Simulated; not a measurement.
# Ru4Cl2, r2SCAN: a self-consistent calculation at fixed positions

Program: an electronic-structure code (development build), plane waves with its own PAW datasets. The cell is a known structure type with other elements put in, then strained and with its atoms displaced. It was generated, and needn't be a real material.

## Input

Lengths are in Å, energies in eV and positions fractional. Keys for the starting density, mixing and convergence are left out.

```yaml
crystal:
  lattice:
    - [2.270154, 3.818177, -0.033449]
    - [-2.244304, 3.803253, -0.021015]
    - [-0.015207, -0.038457, 5.395905]
  atoms:
    - { symbol: Ru, position: [0.015307, 0.040639, 0.980272] }
    - { symbol: Ru, position: [0.939205, 0.016496, 0.508839] }
    - { symbol: Cl, position: [0.322812, 0.373227, 0.251621] }
    - { symbol: Cl, position: [0.646132, 0.666276, 0.7514] }
    - { symbol: Ru, position: [0.359042, 0.339782, 0.786273] }
    - { symbol: Ru, position: [0.664087, 0.733959, 0.248568] }
kpoints:
  mp_grid: { grid: [5, 5, 4], shift: [0.5, 0.5, 0.5] }
magnetization:
  spin_polarized: false
scf:
  occupations: { method: gaussian, width: 0.0452 }
  lower_state_search: "off"
hamiltonian:
  pseudopotentials: { kind: paw }
  xc: r2scan
basis:
  ecutwfc: 500
```

## Result

- Free energy: -25722.6924 eV per cell, -4287.1154 eV per atom (its zero depends on the PAW datasets)
- Energy extrapolated to zero smearing: -25722.6889 eV per cell
- Valence electrons: 78
- k-points at the start of the run: 50
- Spin: not polarised

Electrons near each atom are the smooth valence density's integral over a sphere (radii in Å: Ru 1.40, Cl 1.28). The spheres may overlap, only waves up to 11 Å⁻¹ are summed, and the values aren't ionic charges.

| Atom | Electrons |
|---|---|
| Ru 1 | 15.07 |
| Ru 2 | 15.03 |
| Cl 3 | 6.35 |
| Cl 4 | 6.38 |
| Ru 5 | 15.10 |
| Ru 6 | 15.02 |

Long-wave Fourier components of the smooth valence density, as its integral over the cell times exp(-iG·r), in electrons:

| h k l | d, Å | Re | Im |
|---|---|---|---|
| 0 0 1 | 5.395 | 3.08 | 2.08 |
| 1 0 0 | 3.895 | 4.37 | 3.79 |
| 0 1 0 | 3.873 | 10.1 | -1.72 |
| 1 1 0 | 3.810 | 5.87 | 3.39 |
| 1 0 -1 | 3.176 | -10.9 | -6.52 |
| 0 1 -1 | 3.150 | -14.5 | -1.53 |
| 0 1 1 | 3.142 | 11.4 | -5.03 |
| 1 0 1 | 3.140 | 9.12 | -6.22 |
| 1 1 -1 | 3.134 | 7.18 | -10.7 |
| 1 1 1 | 3.092 | -9.21 | 2.37 |
| 0 0 2 | 2.698 | -5.24 | 5.01 |
| 1 -1 0 | 2.257 | 30.2 | 7.38 |
| 1 0 -2 | 2.230 | 19.5 | 1.88 |
| 2 1 0 | 2.220 | 27.9 | -3.57 |

This state isn't known to be the ground state.
